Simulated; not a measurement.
# SnF6Zn, PBE: a self-consistent calculation at fixed positions

Program: an electronic-structure code (development build), plane waves with its own PAW datasets. The cell is a known structure type with other elements put in, at an estimated volume. It was generated, and needn't be a real material.

## Input

Lengths are in Å, energies in eV and positions fractional. Keys for the starting density, mixing and convergence are left out.

```yaml
crystal:
  lattice:
    - [2.544058, 4.406436, 0.0]
    - [-2.544058, 4.406436, 0.0]
    - [0.0, -2.937621, 4.606328]
  atoms:
    - { symbol: Sn, position: [0.5, 0.5, 0.5] }
    - { symbol: F, position: [0.239, 0.619, 0.76] }
    - { symbol: F, position: [0.902, 0.239, 0.76] }
    - { symbol: F, position: [0.619, 0.902, 0.76] }
    - { symbol: F, position: [0.761, 0.381, 0.24] }
    - { symbol: F, position: [0.098, 0.761, 0.24] }
    - { symbol: F, position: [0.381, 0.098, 0.24] }
    - { symbol: Zn, position: [0.0, 0.0, 0.0] }
kpoints:
  mp_grid: { grid: [4, 4, 4], shift: [0.0, 0.0, 0.0] }
magnetization:
  spin_polarized: false
scf:
  occupations: { method: fermi_dirac }
  lower_state_search: "off"
hamiltonian:
  pseudopotentials: { kind: paw }
  xc: pbe
basis:
  ecutwfc: 420
```

## Result

- Free energy: -14195.3010 eV per cell, -1774.4126 eV per atom (its zero depends on the PAW datasets)
- Energy extrapolated to zero smearing: -14195.3010 eV per cell
- Valence electrons: 68
- k-points at the start of the run: 14
- Spin: not polarised

Electrons near each atom are the smooth valence density's integral over a sphere (radii in Å: Sn 1.40, F 0.96, Zn 1.40). The spheres may overlap, only waves up to 11 Å⁻¹ are summed, and the values aren't ionic charges.

| Atom | Electrons |
|---|---|
| Sn 1 | 12.30 |
| F 2 | 6.72 |
| F 3 | 6.72 |
| F 4 | 6.72 |
| F 5 | 6.72 |
| F 6 | 6.72 |
| F 7 | 6.72 |
| Zn 8 | 12.26 |

Long-wave Fourier components of the smooth valence density, as its integral over the cell times exp(-iG·r), in electrons:

| h k l | d, Å | Re | Im |
|---|---|---|---|
| 0 0 1 | 4.606 | 1.92 | 0.00 |
| 0 1 0 | 4.198 | 1.60 | 0.00 |
| 1 0 0 | 4.198 | 1.60 | 0.00 |
| 1 1 -1 | 4.198 | 1.60 | 0.00 |
| 0 1 -1 | 3.715 | 21.6 | 0.00 |
| 1 0 -1 | 3.715 | 21.6 | 0.00 |
| 1 1 0 | 3.715 | 21.6 | 0.00 |
| 0 1 1 | 2.719 | 12.7 | 0.00 |
| 1 0 1 | 2.719 | 12.7 | 0.00 |
| 1 1 -2 | 2.719 | 12.7 | 0.00 |
| 1 2 -1 | 2.544 | 0.28 | 0.00 |
| 2 1 -1 | 2.544 | 0.28 | 0.00 |
| 1 -1 0 | 2.544 | 0.28 | 0.00 |
| 0 1 -2 | 2.341 | -0.23 | 0.00 |

This state isn't known to be the ground state.
